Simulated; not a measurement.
# K2MnSe2O6, LDA: a self-consistent calculation at fixed positions

Program: an electronic-structure code (development build), plane waves with its own PAW datasets. The cell is strained, with displaced atoms. It was generated, and needn't be a real material.

## Input

Lengths are in Å, energies in eV and positions fractional. Keys for the starting density, mixing and convergence are left out.

```yaml
crystal:
  lattice:
    - [2.869821, 4.995939, -0.059629]
    - [-2.830735, 4.973373, -0.004746]
    - [-0.073848, -3.364291, 6.331935]
  atoms:
    - { symbol: K, position: [0.20618, 0.192496, 0.589794] }
    - { symbol: K, position: [0.803307, 0.796715, 0.417637] }
    - { symbol: Mn, position: [0.0142, 0.998709, 0.997847], spin: 4.5 }
    - { symbol: Se, position: [0.649644, 0.618838, 0.888272] }
    - { symbol: Se, position: [0.357596, 0.384755, 0.135407] }
    - { symbol: O, position: [0.750231, 0.259251, 0.775244] }
    - { symbol: O, position: [0.75052, 0.73858, 0.772672] }
    - { symbol: O, position: [0.275607, 0.765862, 0.771144] }
    - { symbol: O, position: [0.260028, 0.732616, 0.232423] }
    - { symbol: O, position: [0.730067, 0.23732, 0.218551] }
    - { symbol: O, position: [0.237968, 0.260262, 0.22476] }
kpoints:
  mp_grid: { grid: [4, 4, 3], shift: [0.0, 0.0, 0.5] }
magnetization:
  spin_polarized: true
scf:
  occupations: { method: cold, width: 0.0797 }
hamiltonian:
  pseudopotentials: { kind: paw }
  xc: lda
basis:
  ecutwfc: 420
```

## Result

- Free energy: -20929.8581 eV per cell, -1902.7144 eV per atom (its zero depends on the PAW datasets)
- Energy extrapolated to zero smearing: -20929.8581 eV per cell
- Valence electrons: 101
- k-points at the start of the run: 26
- Spin: collinear
- Total spin moment of the cell: about 5.0 μB

Electrons near each atom are the smooth valence density's integral over a sphere (radii in Å: K 1.40, Mn 1.40, Se 1.40, O 0.95). The spheres may overlap, only waves up to 11 Å⁻¹ are summed, and the values aren't ionic charges. The spin moments are the program's own, from other spheres that don't overlap.

| Atom | Electrons | Spin moment, μB |
|---|---|---|
| K 1 | 7.82 | 0.00 |
| K 2 | 7.82 | 0.00 |
| Mn 3 | 13.98 | 4.10 |
| Se 4 | 16.51 | 0.01 |
| Se 5 | 16.98 | 0.01 |
| O 6 | 5.67 | 0.04 |
| O 7 | 5.74 | 0.03 |
| O 8 | 5.61 | 0.04 |
| O 9 | 5.73 | 0.03 |
| O 10 | 5.63 | 0.03 |
| O 11 | 5.81 | 0.03 |

Long-wave Fourier components of the smooth valence density, as its integral over the cell times exp(-iG·r), in electrons:

| h k l | d, Å | Re | Im |
|---|---|---|---|
| 0 0 1 | 6.309 | 25.8 | -0.95 |
| 1 1 -1 | 4.835 | -3.93 | -1.78 |
| 0 1 0 | 4.784 | -3.26 | 0.40 |
| 1 0 0 | 4.775 | -0.84 | -0.84 |
| 1 0 -1 | 4.439 | 15.8 | -0.29 |
| 1 1 0 | 4.387 | 9.81 | -1.74 |
| 0 1 -1 | 4.355 | 11.0 | -1.78 |
| 1 1 -2 | 3.454 | -20.0 | -2.99 |
| 0 1 1 | 3.432 | -18.8 | 1.88 |
| 1 0 1 | 3.386 | -18.5 | 1.43 |
| 0 0 2 | 3.155 | -10.2 | -0.30 |
| 1 0 -2 | 3.044 | 40.1 | 1.21 |
| 1 1 1 | 2.996 | 37.6 | -2.38 |
| 0 1 -2 | 2.988 | 37.4 | 2.09 |

This state isn't known to be the ground state.
